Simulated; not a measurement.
# Ce2O2Br2, r2SCAN +U: a self-consistent calculation at fixed positions

Program: an electronic-structure code (development build), plane waves with its own PAW datasets. The cell is a known structure type with other elements put in, at an estimated volume. It was generated, and needn't be a real material.

## Input

Lengths are in Å, energies in eV and positions fractional. Keys for the starting density, mixing and convergence are left out.

```yaml
crystal:
  lattice:
    - [3.990187, 0.0, 0.0]
    - [0.0, 3.990187, 0.0]
    - [0.0, 0.0, 7.568144]
  atoms:
    - { symbol: Ce, position: [0.0, 0.5, 0.16] }
    - { symbol: Ce, position: [0.5, 0.0, 0.84] }
    - { symbol: O, position: [0.0, 0.0, 0.0] }
    - { symbol: O, position: [0.5, 0.5, 0.0] }
    - { symbol: Br, position: [0.0, 0.5, 0.64] }
    - { symbol: Br, position: [0.5, 0.0, 0.36] }
kpoints:
  mp_grid: { grid: [5, 5, 3], shift: [0.0, 0.0, 0.0] }
magnetization:
  spin_polarized: true
scf:
  occupations: { method: fermi_dirac, width: 0.0123 }
hamiltonian:
  pseudopotentials: { kind: paw }
  xc: r2scan
  hubbard:
    projectors: all-electron-ortho-atomic
    sites:
      - { species: Ce, l: f, u_eff: 3.58 }
      - { species: O, l: p, u_eff: 0.0 }
    v: [{ species: [Ce, O], l: [f, p], v: 1.27, r_cut: 2.801 }]
basis:
  ecutwfc: 500
```

## Result

- Free energy: -19915.7430 eV per cell, -3319.2905 eV per atom (its zero depends on the PAW datasets)
- Energy extrapolated to zero smearing: -19915.7430 eV per cell
- Valence electrons: 50
- k-points at the start of the run: 38 (the crystal's symmetry wasn't imposed)
- Spin: collinear
- Total spin moment of the cell: about 2.0 μB

Electrons near each atom are the smooth valence density's integral over a sphere (radii in Å: Ce 1.40, O 0.95, Br 1.40). The spheres may overlap, only waves up to 11 Å⁻¹ are summed, and the values aren't ionic charges. The spin moments are the program's own, from other spheres that don't overlap.

| Atom | Electrons | Spin moment, μB |
|---|---|---|
| Ce 1 | 9.38 | 0.94 |
| Ce 2 | 9.38 | 0.94 |
| O 3 | 5.78 | -0.02 |
| O 4 | 5.78 | -0.02 |
| Br 5 | 6.19 | -0.01 |
| Br 6 | 6.19 | -0.01 |

Long-wave Fourier components of the smooth valence density, as its integral over the cell times exp(-iG·r), in electrons:

| h k l | d, Å | Re | Im |
|---|---|---|---|
| 0 0 1 | 7.568 | 14.6 | 0.00 |
| 0 0 2 | 3.784 | 3.42 | 0.00 |
| 0 1 1 | 3.530 | 0.00 | 4.03 |
| 0 1 -1 | 3.530 | 0.00 | -4.03 |
| 1 0 1 | 3.530 | 0.00 | -4.01 |
| 1 0 -1 | 3.530 | 0.00 | 4.01 |
| 1 1 0 | 2.821 | -4.63 | 0.00 |
| 1 -1 0 | 2.821 | -4.63 | 0.00 |
| 0 1 2 | 2.746 | 0.00 | 11.9 |
| 0 1 -2 | 2.746 | 0.00 | -11.9 |
| 1 0 2 | 2.746 | 0.00 | -12.0 |
| 1 0 -2 | 2.746 | 0.00 | 12.0 |
| 1 1 1 | 2.644 | 7.24 | 0.00 |
| 1 1 -1 | 2.644 | 7.24 | 0.00 |

This state isn't known to be the ground state. An open f shell has many self-consistent states, and a run often ends in a higher one.
